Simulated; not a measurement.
# Yb4Br8, revPBE: a self-consistent calculation at fixed positions

Program: an electronic-structure code (development build), plane waves with its own PAW datasets. The cell is strained, with displaced atoms. It was generated, and needn't be a real material.

## Input

Lengths are in Å, energies in eV and positions fractional. Keys for the starting density, mixing and convergence are left out.

```yaml
crystal:
  lattice:
    - [6.565276, -0.021451, -0.004755]
    - [-0.025555, 6.771673, 4.299928]
    - [0.019287, -6.831963, 4.395537]
  atoms:
    - { symbol: Yb, position: [0.020359, 0.001678, 0.006181] }
    - { symbol: Yb, position: [0.989416, 0.513269, 0.493923] }
    - { symbol: Yb, position: [0.495574, 0.49162, 0.990222] }
    - { symbol: Yb, position: [0.473432, 0.987729, 0.511895] }
    - { symbol: Br, position: [0.258373, 0.667616, 0.334915] }
    - { symbol: Br, position: [0.286721, 0.174242, 0.788259] }
    - { symbol: Br, position: [0.719721, 0.823203, 0.165169] }
    - { symbol: Br, position: [0.761207, 0.327943, 0.664745] }
    - { symbol: Br, position: [0.743447, 0.341442, 0.176827] }
    - { symbol: Br, position: [0.771858, 0.803996, 0.668212] }
    - { symbol: Br, position: [0.239418, 0.143323, 0.315147] }
    - { symbol: Br, position: [0.286279, 0.643203, 0.822919] }
kpoints:
  mp_grid: { grid: [3, 3, 3], shift: [0.0, 0.5, 0.0] }
magnetization:
  spin_polarized: false
scf:
  occupations: { method: fermi_dirac }
  lower_state_search: "off"
hamiltonian:
  pseudopotentials: { kind: paw }
  xc: revpbe
basis:
  ecutwfc: 420
```

## Result

- Free energy: -77536.9946 eV per cell, -6461.4162 eV per atom (its zero depends on the PAW datasets)
- Energy extrapolated to zero smearing: -77536.9853 eV per cell
- Valence electrons: 152
- k-points at the start of the run: 14
- Spin: not polarised

Electrons near each atom are the smooth valence density's integral over a sphere (radii in Å: Yb 1.40, Br 1.40). The spheres may overlap, only waves up to 11 Å⁻¹ are summed, and the values aren't ionic charges.

| Atom | Electrons |
|---|---|
| Yb 1 | 22.02 |
| Yb 2 | 22.14 |
| Yb 3 | 22.18 |
| Yb 4 | 22.20 |
| Br 5 | 6.21 |
| Br 6 | 6.30 |
| Br 7 | 6.15 |
| Br 8 | 6.15 |
| Br 9 | 6.16 |
| Br 10 | 6.20 |
| Br 11 | 6.18 |
| Br 12 | 6.20 |

Long-wave Fourier components of the smooth valence density, as the integral over the cell of the density times exp(-iG·r), in electrons:

| h k l | d, Å | Re | Im |
|---|---|---|---|
| 0 0 1 | 7.373 | -1.71 | 1.67 |
| 0 1 0 | 7.280 | -1.70 | 2.76 |
| 0 1 -1 | 6.801 | -1.46 | -2.97 |
| 1 0 0 | 6.565 | -2.71 | -5.27 |
| 1 0 1 | 4.909 | -1.83 | -4.78 |
| 1 0 -1 | 4.897 | -2.97 | 4.46 |
| 1 -1 0 | 4.887 | 0.95 | -8.14 |
| 1 1 0 | 4.864 | 0.06 | -7.51 |
| 1 -1 1 | 4.739 | 79.8 | 4.52 |
| 1 1 -1 | 4.708 | 80.9 | 5.20 |
| 0 1 1 | 4.347 | 0.28 | -5.04 |
| 0 1 -2 | 4.044 | 0.63 | 12.3 |
| 0 2 -1 | 3.998 | 0.92 | 3.59 |
| 0 0 2 | 3.687 | 54.0 | -2.69 |

This state isn't known to be the ground state.
